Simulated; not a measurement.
# NiSn, PBE: a self-consistent calculation at fixed positions

Program: an electronic-structure code (development build), plane waves with its own PAW datasets. The cell is a known structure type with other elements put in, then strained and with its atoms displaced. It was generated, and needn't be a real material.

## Input

Lengths are in Å, energies in eV and positions fractional. Keys for the starting density, mixing and convergence are left out.

```yaml
crystal:
  lattice:
    - [3.227213, 0.024834, -0.034505]
    - [0.024834, 3.231214, -0.038296]
    - [-0.034505, -0.038296, 3.290434]
  atoms:
    - { symbol: Ni, position: [0.499715, 0.462058, 0.426465] }
    - { symbol: Sn, position: [0.065796, 0.850027, 0.921699] }
kpoints:
  mp_grid: { grid: [6, 6, 6], shift: [0.0, 0.5, 0.5] }
magnetization:
  spin_polarized: false
scf:
  occupations: { method: fermi_dirac }
  lower_state_search: "off"
hamiltonian:
  pseudopotentials: { kind: paw }
  xc: pbe
basis:
  ecutwfc: 420
```

## Result

- Free energy: -11863.6969 eV per cell, -5931.8485 eV per atom (its zero depends on the PAW datasets)
- Energy extrapolated to zero smearing: -11863.6784 eV per cell
- Valence electrons: 32
- k-points at the start of the run: 108
- Spin: not polarised

Electrons near each atom are the smooth valence density's integral over a sphere (radii in Å: Ni 1.38, Sn 1.40). The spheres may overlap, only waves up to 11 Å⁻¹ are summed, and the values aren't ionic charges.

| Atom | Electrons |
|---|---|
| Ni 1 | 17.58 |
| Sn 2 | 12.36 |

Long-wave Fourier components of the smooth valence density, as its integral over the cell times exp(-iG·r), in electrons:

| h k l | d, Å | Re | Im |
|---|---|---|---|
| 0 0 1 | 3.289 | -5.01 | -2.19 |
| 0 1 0 | 3.230 | -8.65 | 3.72 |
| 1 0 0 | 3.226 | -6.19 | -3.54 |
| 0 1 -1 | 2.332 | 17.2 | 0.10 |
| 1 0 -1 | 2.328 | 14.4 | -10.1 |
| 1 1 0 | 2.300 | 16.7 | 5.90 |
| 1 0 1 | 2.280 | 16.5 | 5.68 |
| 0 1 1 | 2.278 | 9.72 | 13.5 |
| 1 -1 0 | 2.266 | 12.5 | -8.59 |
| 1 1 -1 | 1.913 | -4.94 | 2.41 |
| 1 -1 1 | 1.867 | -6.55 | -5.82 |
| 1 -1 -1 | 1.865 | -8.86 | 1.78 |
| 1 1 1 | 1.858 | -5.06 | -2.35 |
| 0 0 2 | 1.645 | 7.42 | 10.2 |

This state isn't known to be the ground state.
